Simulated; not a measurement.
# PbTiO3, PBE with spin-orbit coupling: a self-consistent calculation at fixed positions

Program: an electronic-structure code (development build), plane waves with its own PAW datasets. The cell is strained, with displaced atoms. It was generated, and needn't be a real material.

## Input

Lengths are in Å, energies in eV and positions fractional. Keys for the starting density, mixing and convergence are left out.

```yaml
crystal:
  lattice:
    - [3.906362, -0.041664, -0.013303]
    - [-0.043862, 4.199632, 0.013933]
    - [-0.012887, 0.012821, 3.779492]
  atoms:
    - { symbol: Pb, position: [0.988697, 0.955255, 0.98176] }
    - { symbol: Ti, position: [0.464655, 0.506599, 0.453023], spin: 1, spin_axis: [-0.00341, 0.00339, 0.99999] }
    - { symbol: O, position: [0.519433, 0.505404, 0.977044] }
    - { symbol: O, position: [0.504036, 0.967954, 0.511494] }
    - { symbol: O, position: [0.961366, 0.469077, 0.5395] }
kpoints:
  mp_grid: { grid: [5, 4, 5], shift: [0.5, 0.5, 0.5] }
magnetization:
  noncollinear: true
  spin_orbit: true
scf:
  occupations: { method: gaussian, width: 0.0628 }
hamiltonian:
  pseudopotentials: { kind: paw_fr }
  xc: pbe
basis:
  ecutwfc: 420
```

## Result

- Free energy: -16150.2005 eV per cell, -3230.0401 eV per atom (its zero depends on the PAW datasets)
- Energy extrapolated to zero smearing: -16150.2005 eV per cell
- Valence electrons: 44
- k-points at the start of the run: 100
- Spin: spinor wavefunctions, with every site's spin moment under 0.01 μB

Electrons near each atom are the smooth valence density's integral over a sphere (radii in Å: Pb 1.40, Ti 1.40, O 0.95). The spheres may overlap, only waves up to 11 Å⁻¹ are summed, and the values aren't ionic charges.

| Atom | Electrons |
|---|---|
| Pb 1 | 11.83 |
| Ti 2 | 11.95 |
| O 3 | 5.74 |
| O 4 | 5.63 |
| O 5 | 5.68 |

Long-wave Fourier components of the smooth valence density, as the integral over the cell of the density times exp(-iG·r), in electrons:

| h k l | d, Å | Re | Im |
|---|---|---|---|
| 0 1 0 | 4.199 | -4.74 | 3.29 |
| 1 0 0 | 3.906 | -4.26 | 0.76 |
| 0 0 1 | 3.779 | -3.91 | 0.90 |
| 1 -1 0 | 2.890 | 9.42 | 0.74 |
| 1 1 0 | 2.830 | 9.42 | 0.33 |
| 0 1 1 | 2.818 | 8.78 | 3.11 |
| 0 1 -1 | 2.800 | 8.74 | 0.31 |
| 1 0 -1 | 2.725 | 9.71 | -1.48 |
| 1 0 1 | 2.707 | 8.06 | 3.99 |
| 1 -1 -1 | 2.307 | 10.0 | -1.87 |
| 1 -1 1 | 2.285 | 11.1 | -5.09 |
| 1 1 -1 | 2.266 | 9.18 | 3.97 |
| 1 1 1 | 2.265 | 10.3 | 0.80 |
| 0 2 0 | 2.099 | 18.3 | 4.34 |

This state isn't known to be the ground state.
